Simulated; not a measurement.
# Be8B4, r2SCAN: a self-consistent calculation at fixed positions

Program: an electronic-structure code (development build), plane waves with its own PAW datasets. The cell is strained, with displaced atoms. It was generated, and needn't be a real material.

## Input

Lengths are in Å, energies in eV and positions fractional. Keys for the starting density, mixing and convergence are left out.

```yaml
crystal:
  lattice:
    - [-2.361605, 0.007987, 2.33456]
    - [2.366827, -4.709958, 2.323809]
    - [2.358128, 4.717234, 2.347058]
  atoms:
    - { symbol: Be, position: [0.060116, 0.130857, 0.394617] }
    - { symbol: Be, position: [0.945752, 0.64015, 0.871595] }
    - { symbol: Be, position: [0.517027, 0.137327, 0.859648] }
    - { symbol: Be, position: [0.597033, 0.633472, 0.389428] }
    - { symbol: Be, position: [0.99495, 0.365081, 0.129182] }
    - { symbol: Be, position: [0.956806, 0.871815, 0.632068] }
    - { symbol: Be, position: [0.520378, 0.373077, 0.641838] }
    - { symbol: Be, position: [0.498039, 0.868234, 0.124967] }
    - { symbol: B, position: [0.004076, 0.984988, 0.024998] }
    - { symbol: B, position: [0.022631, 0.516315, 0.468793] }
    - { symbol: B, position: [0.509144, 0.002255, 0.499167] }
    - { symbol: B, position: [0.471531, 0.480497, 0.990658] }
kpoints:
  mp_grid: { grid: [5, 4, 4], shift: [0.0, 0.5, 0.0] }
magnetization:
  spin_polarized: false
scf:
  occupations: { method: cold, width: 0.017 }
  lower_state_search: "off"
hamiltonian:
  pseudopotentials: { kind: paw }
  xc: r2scan
basis:
  ecutwfc: 500
```

## Result

- Free energy: -1370.3679 eV per cell, -114.1973 eV per atom (its zero depends on the PAW datasets)
- Energy extrapolated to zero smearing: -1370.3680 eV per cell
- Valence electrons: 28
- k-points at the start of the run: 40
- Spin: not polarised

Electrons near each atom are the smooth valence density's integral over a sphere (radii in Å: Be 1.31, B 1.15). The spheres may overlap, only waves up to 11 Å⁻¹ are summed, and the values aren't ionic charges.

| Atom | Electrons |
|---|---|
| Be 1 | 2.40 |
| Be 2 | 2.34 |
| Be 3 | 2.39 |
| Be 4 | 2.61 |
| Be 5 | 2.43 |
| Be 6 | 2.45 |
| Be 7 | 2.35 |
| Be 8 | 2.40 |
| B 9 | 2.96 |
| B 10 | 3.04 |
| B 11 | 3.06 |
| B 12 | 2.98 |

Long-wave Fourier components of the smooth valence density, as the integral over the cell of the density times exp(-iG·r), in electrons:

| h k l | d, Å | Re | Im |
|---|---|---|---|
| 0 0 1 | 5.436 | -0.20 | -0.30 |
| 0 1 0 | 5.425 | 0.07 | 0.17 |
| 0 1 -1 | 4.713 | -0.31 | -0.23 |
| 0 1 1 | 3.322 | 0.01 | -0.22 |
| 1 0 0 | 3.321 | 0.02 | 0.39 |
| 1 -1 0 | 2.848 | 0.50 | -0.54 |
| 0 1 -2 | 2.843 | 0.13 | 1.40 |
| 1 0 -1 | 2.842 | 0.26 | 0.46 |
| 0 2 -1 | 2.838 | -0.19 | 1.59 |
| 1 0 1 | 2.825 | -0.31 | -0.97 |
| 1 1 0 | 2.817 | -0.65 | 0.61 |
| 1 -1 1 | 2.721 | 4.51 | 0.21 |
| 0 0 2 | 2.718 | 4.59 | 0.29 |
| 0 2 0 | 2.712 | 4.29 | 0.30 |

This state isn't known to be the ground state.
